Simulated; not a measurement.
# Rh4Si4, a composed functional: a self-consistent calculation at fixed positions

Program: an electronic-structure code (development build), plane waves with its own PAW datasets. The cell is strained, with displaced atoms. It was generated, and needn't be a real material.

## Input

Lengths are in Å, energies in eV and positions fractional. Keys for the starting density, mixing and convergence are left out.

```yaml
crystal:
  lattice:
    - [4.562291, -0.039364, -0.028505]
    - [-0.039192, 4.614502, -0.040116]
    - [2.125479, -0.062325, 5.010973]
  atoms:
    - { symbol: Rh, position: [0.208508, 0.866749, 0.093497] }
    - { symbol: Rh, position: [0.31026, 0.364484, 0.3928] }
    - { symbol: Rh, position: [0.80038, 0.155304, 0.898489] }
    - { symbol: Rh, position: [0.70034, 0.637697, 0.607761] }
    - { symbol: Si, position: [0.193635, 0.867194, 0.618624] }
    - { symbol: Si, position: [0.315095, 0.364896, 0.891463] }
    - { symbol: Si, position: [0.805665, 0.141126, 0.388864] }
    - { symbol: Si, position: [0.707167, 0.625344, 0.094132] }
kpoints:
  mp_grid: { grid: [3, 3, 2], shift: [0, 0, 0] }
magnetization:
  spin_polarized: false
scf:
  occupations: { method: cold, width: 0.0101 }
hamiltonian:
  pseudopotentials: { kind: paw }
  xc: { exchange: pbesol, correlation: pbesol, exx: { coeff: 0.07 } }
basis:
  ecutwfc: 420
```

## Result

The hybrid ran on the mesh above. Its free energy and density were then corrected to a 4×4×4 mesh, by adding the change that a PBEsol run showed between the two meshes.

- Free energy: -27874.6729 eV per cell, -3484.3341 eV per atom (its zero depends on the PAW datasets)
- Valence electrons: 84
- k-points at the start of the run: 10
- Spin: not polarised

Electrons near each atom are the smooth valence density's integral over a sphere (radii in Å: Rh 1.40, Si 1.40). The spheres may overlap, only waves up to 11 Å⁻¹ are summed, and the values aren't ionic charges.

| Atom | Electrons |
|---|---|
| Rh 1 | 16.65 |
| Rh 2 | 16.67 |
| Rh 3 | 16.74 |
| Rh 4 | 16.70 |
| Si 5 | 3.75 |
| Si 6 | 3.91 |
| Si 7 | 3.74 |
| Si 8 | 3.86 |

Long-wave Fourier components of the smooth valence density, as its integral over the cell times exp(-iG·r), in electrons:

| h k l | d, Å | Re | Im |
|---|---|---|---|
| 0 0 1 | 5.024 | 1.34 | 0.90 |
| 0 1 0 | 4.614 | -1.24 | -1.24 |
| 1 0 0 | 4.211 | -1.39 | 0.19 |
| 1 0 1 | 4.094 | -14.3 | 0.26 |
| 0 1 -1 | 3.428 | 21.7 | -0.19 |
| 0 1 1 | 3.369 | 20.2 | -0.90 |
| 1 -1 0 | 3.124 | 8.89 | -1.35 |
| 1 -1 1 | 3.098 | -28.6 | -1.14 |
| 1 1 0 | 3.096 | 10.7 | -1.58 |
| 1 1 1 | 3.028 | 29.0 | -1.67 |
| 1 0 -1 | 2.748 | 29.8 | -1.24 |
| 1 0 2 | 2.652 | 0.64 | -0.88 |
| 0 0 2 | 2.512 | 10.4 | 0.33 |
| 1 1 -1 | 2.365 | 12.9 | -1.92 |

This state isn't known to be the ground state.
